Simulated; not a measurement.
# Pd12Hf4, PBE: a self-consistent calculation at fixed positions

Program: an electronic-structure code (development build), plane waves with its own PAW datasets. The cell is strained, with displaced atoms. It was generated, and needn't be a real material.

## Input

Lengths are in Å, energies in eV and positions fractional. Keys for the starting density, mixing and convergence are left out.

```yaml
crystal:
  lattice:
    - [2.867047, 4.827076, 0.005882]
    - [-2.873663, 4.830896, -0.074805]
    - [0.13256, -0.065375, 9.182007]
  atoms:
    - { symbol: Pd, position: [0.476109, 0.501888, 0.007489] }
    - { symbol: Pd, position: [0.480727, 0.024828, 0.495276] }
    - { symbol: Pd, position: [0.023391, 0.494277, 0.997553] }
    - { symbol: Pd, position: [0.500477, 0.488858, 0.503384] }
    - { symbol: Pd, position: [0.514994, 0.968637, 0.002982] }
    - { symbol: Pd, position: [0.962922, 0.520873, 0.534076] }
    - { symbol: Pd, position: [0.83081, 0.830226, 0.23925] }
    - { symbol: Pd, position: [0.116423, 0.677085, 0.752052] }
    - { symbol: Pd, position: [0.331224, 0.852294, 0.249377] }
    - { symbol: Pd, position: [0.180257, 0.16443, 0.728475] }
    - { symbol: Pd, position: [0.781409, 0.340994, 0.255382] }
    - { symbol: Pd, position: [0.669279, 0.209083, 0.745665] }
    - { symbol: Hf, position: [0.373083, 0.27418, 0.24699] }
    - { symbol: Hf, position: [0.630017, 0.694993, 0.778151] }
    - { symbol: Hf, position: [0.002701, 0.956036, 0.983564] }
    - { symbol: Hf, position: [0.969209, 0.030159, 0.500609] }
kpoints:
  mp_grid: { grid: [4, 4, 2], shift: [0.5, 0.5, 0.0] }
magnetization:
  spin_polarized: false
scf:
  occupations: { method: fermi_dirac }
  lower_state_search: "off"
hamiltonian:
  pseudopotentials: { kind: paw }
  xc: pbe
basis:
  ecutwfc: 420
```

## Result

- Free energy: -146569.8069 eV per cell, -9160.6129 eV per atom (its zero depends on the PAW datasets)
- Energy extrapolated to zero smearing: -146569.7587 eV per cell
- Valence electrons: 320
- k-points at the start of the run: 16
- Spin: not polarised

Electrons near each atom are the smooth valence density's integral over a sphere (radii in Å: Pd 1.40, Hf 1.40). The spheres may overlap, only waves up to 11 Å⁻¹ are summed, and the values aren't ionic charges.

| Atom | Electrons |
|---|---|
| Pd 1 | 17.55 |
| Pd 2 | 17.53 |
| Pd 3 | 17.53 |
| Pd 4 | 17.48 |
| Pd 5 | 17.65 |
| Pd 6 | 17.52 |
| Pd 7 | 17.49 |
| Pd 8 | 17.64 |
| Pd 9 | 17.51 |
| Pd 10 | 17.55 |
| Pd 11 | 17.48 |
| Pd 12 | 17.51 |
| Hf 13 | 24.22 |
| Hf 14 | 24.17 |
| Hf 15 | 24.12 |
| Hf 16 | 24.06 |

Long-wave Fourier components of the smooth valence density, as its integral over the cell times exp(-iG·r), in electrons:

| h k l | d, Å | Re | Im |
|---|---|---|---|
| 0 0 1 | 9.178 | 3.12 | 4.76 |
| 0 1 0 | 4.936 | 14.4 | 0.54 |
| 1 0 0 | 4.931 | -4.18 | 7.14 |
| 1 1 0 | 4.829 | 5.26 | 6.84 |
| 0 0 2 | 4.589 | 0.15 | -2.01 |
| 0 1 -1 | 4.406 | 12.9 | 28.9 |
| 1 0 1 | 4.375 | -8.55 | 9.27 |
| 1 0 -1 | 4.313 | 4.62 | -18.9 |
| 1 1 -1 | 4.299 | -14.8 | 6.86 |
| 0 1 1 | 4.291 | -18.4 | 11.7 |
| 1 1 1 | 4.248 | 8.67 | 7.16 |
| 0 1 -2 | 3.416 | 17.9 | 0.27 |
| 1 0 2 | 3.389 | 18.5 | -6.51 |
| 1 1 -2 | 3.350 | 13.6 | -0.49 |

This state isn't known to be the ground state.
